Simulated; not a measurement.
# O4Ag4Rb4, a composed functional: a self-consistent calculation at fixed positions

Program: an electronic-structure code (development build), plane waves with its own PAW datasets. The cell is a slab in vacuum. It was generated, and needn't be a real material.

## Input

Lengths are in Å, energies in eV and positions fractional. Keys for the starting density, mixing and convergence are left out.

```yaml
crystal:
  lattice:
    - [5.761254, 0.0, 0.0]
    - [-2.885955, -7.109541, 0.0]
    - [0.0, 0.0, 19.915958]
  atoms:
    - { symbol: O, position: [0.634543, 0.776288, 0.278787] }
    - { symbol: O, position: [0.357807, 0.224545, 0.274994] }
    - { symbol: O, position: [0.348854, 0.199567, 0.077395] }
    - { symbol: O, position: [0.64888, 0.77691, 0.08003] }
    - { symbol: Ag, position: [0.358554, 0.210715, 0.180085] }
    - { symbol: Ag, position: [0.513992, 0.495862, 0.072128] }
    - { symbol: Ag, position: [0.635952, 0.798757, 0.173777] }
    - { symbol: Ag, position: [0.496622, 0.490547, 0.280719] }
    - { symbol: Rb, position: [0.848017, 0.188781, 0.065773] }
    - { symbol: Rb, position: [0.146447, 0.808231, 0.070139] }
    - { symbol: Rb, position: [0.182699, 0.82303, 0.285635] }
    - { symbol: Rb, position: [0.815959, 0.192315, 0.292129] }
kpoints:
  mp_grid: { grid: [4, 3, 1], shift: [0.5, 0.0, 0.0] }
magnetization:
  spin_polarized: false
scf:
  occupations: { method: fermi_dirac }
  lower_state_search: "off"
hamiltonian:
  pseudopotentials: { kind: paw }
  xc: { exchange: r2scan, correlation: pbe }
basis:
  ecutwfc: 500
```

## Result

- Free energy: -45796.4946 eV per cell, -3816.3745 eV per atom (its zero depends on the PAW datasets)
- Energy extrapolated to zero smearing: -45796.4946 eV per cell
- Valence electrons: 136
- k-points at the start of the run: 6
- Spin: not polarised

Electrons near each atom are the smooth valence density's integral over a sphere (radii in Å: O 0.95, Ag 1.40, Rb 1.40). The spheres may overlap, only waves up to 11 Å⁻¹ are summed, and the values aren't ionic charges.

| Atom | Electrons |
|---|---|
| O 1 | 5.63 |
| O 2 | 5.77 |
| O 3 | 5.62 |
| O 4 | 5.72 |
| Ag 5 | 18.44 |
| Ag 6 | 18.21 |
| Ag 7 | 18.41 |
| Ag 8 | 18.43 |
| Rb 9 | 7.48 |
| Rb 10 | 7.49 |
| Rb 11 | 7.49 |
| Rb 12 | 7.48 |

Long-wave Fourier components of the smooth valence density, as the integral over the cell of the density times exp(-iG·r), in electrons:

| h k l | d, Å | Re | Im |
|---|---|---|---|
| 0 0 1 | 19.916 | 50.3 | -102 |
| 0 0 2 | 9.958 | -36.3 | -47.2 |
| 0 1 0 | 7.109 | -9.06 | -1.77 |
| 0 1 1 | 6.696 | -3.85 | 5.33 |
| 0 1 -1 | 6.696 | -0.71 | -4.30 |
| 0 0 3 | 6.639 | 0.10 | -0.43 |
| 0 1 2 | 5.786 | -0.82 | -1.90 |
| 0 1 -2 | 5.786 | -3.64 | 5.08 |
| 1 -1 0 | 5.341 | 50.2 | -2.47 |
| 1 0 0 | 5.338 | -55.2 | 0.68 |
| 1 -1 1 | 5.159 | 19.0 | -40.3 |
| 1 -1 -1 | 5.159 | 22.1 | 37.5 |
| 1 0 1 | 5.156 | -20.2 | 45.5 |
| 1 0 -1 | 5.156 | -19.2 | -42.7 |

This state isn't known to be the ground state.
